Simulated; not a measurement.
# Hg4Sb4S8, PBE: a self-consistent calculation at fixed positions

Program: an electronic-structure code (development build), plane waves with its own PAW datasets. The cell is a known structure type with other elements put in, at an estimated volume. It was generated, and needn't be a real material.

## Input

Lengths are in Å, energies in eV and positions fractional. Keys for the starting density, mixing and convergence are left out.

```yaml
crystal:
  lattice:
    - [6.035619, 0.0, 0.0]
    - [-1.417557, 6.039049, 0.0]
    - [-1.70264, -2.756522, 11.210243]
  atoms:
    - { symbol: Hg, position: [0.5616, 0.3084, 0.6619] }
    - { symbol: Hg, position: [0.4384, 0.6916, 0.3381] }
    - { symbol: Hg, position: [0.1056, 0.2846, 0.918] }
    - { symbol: Hg, position: [0.8944, 0.7154, 0.082] }
    - { symbol: Sb, position: [0.5961, 0.2163, 0.1583] }
    - { symbol: Sb, position: [0.4039, 0.7837, 0.8417] }
    - { symbol: Sb, position: [0.0359, 0.2156, 0.407] }
    - { symbol: Sb, position: [0.9641, 0.7844, 0.593] }
    - { symbol: S, position: [0.412, 0.82, 0.0956] }
    - { symbol: S, position: [0.588, 0.18, 0.9044] }
    - { symbol: S, position: [0.001, 0.222, 0.1769] }
    - { symbol: S, position: [0.999, 0.778, 0.8231] }
    - { symbol: S, position: [0.632, 0.221, 0.3806] }
    - { symbol: S, position: [0.368, 0.779, 0.6194] }
    - { symbol: S, position: [0.985, 0.811, 0.3603] }
    - { symbol: S, position: [0.015, 0.189, 0.6397] }
kpoints:
  mp_grid: { grid: [3, 3, 2], shift: [0.5, 0.0, 0.0] }
magnetization:
  spin_polarized: false
scf:
  occupations: { method: fermi_dirac }
  lower_state_search: "off"
hamiltonian:
  pseudopotentials: { kind: paw }
  xc: pbe
basis:
  ecutwfc: 420
```

## Result

- Free energy: -88408.1409 eV per cell, -5525.5088 eV per atom (its zero depends on the PAW datasets)
- Energy extrapolated to zero smearing: -88408.0041 eV per cell
- Valence electrons: 188
- k-points at the start of the run: 10
- Spin: not polarised

Electrons near each atom are the smooth valence density's integral over a sphere (radii in Å: Hg 1.40, Sb 1.40, S 1.32). The spheres may overlap, only waves up to 11 Å⁻¹ are summed, and the values aren't ionic charges.

| Atom | Electrons |
|---|---|
| Hg 1 | 18.40 |
| Hg 2 | 18.40 |
| Hg 3 | 18.40 |
| Hg 4 | 18.40 |
| Sb 5 | 13.11 |
| Sb 6 | 13.11 |
| Sb 7 | 13.07 |
| Sb 8 | 13.07 |
| S 9 | 5.25 |
| S 10 | 5.25 |
| S 11 | 5.27 |
| S 12 | 5.27 |
| S 13 | 5.30 |
| S 14 | 5.30 |
| S 15 | 5.25 |
| S 16 | 5.25 |

Long-wave Fourier components of the smooth valence density, as its integral over the cell times exp(-iG·r), in electrons:

| h k l | d, Å | Re | Im |
|---|---|---|---|
| 0 0 1 | 11.210 | 3.86 | 0.00 |
| 0 1 0 | 5.864 | 1.78 | 0.00 |
| 0 1 -1 | 5.796 | -8.14 | 0.00 |
| 1 0 0 | 5.757 | 3.44 | 0.00 |
| 0 0 2 | 5.605 | -1.45 | 0.00 |
| 1 0 -1 | 5.596 | -5.48 | 0.00 |
| 1 -1 0 | 4.793 | -2.62 | 0.00 |
| 0 1 1 | 4.751 | 6.23 | 0.00 |
| 1 0 1 | 4.750 | 15.5 | 0.00 |
| 0 1 -2 | 4.644 | 0.18 | 0.00 |
| 1 0 -2 | 4.490 | -0.20 | 0.00 |
| 1 -1 1 | 4.453 | 5.32 | 0.00 |
| 1 -1 -1 | 4.362 | -19.3 | 0.00 |
| 1 1 -1 | 3.795 | -23.5 | 0.00 |

This state isn't known to be the ground state.
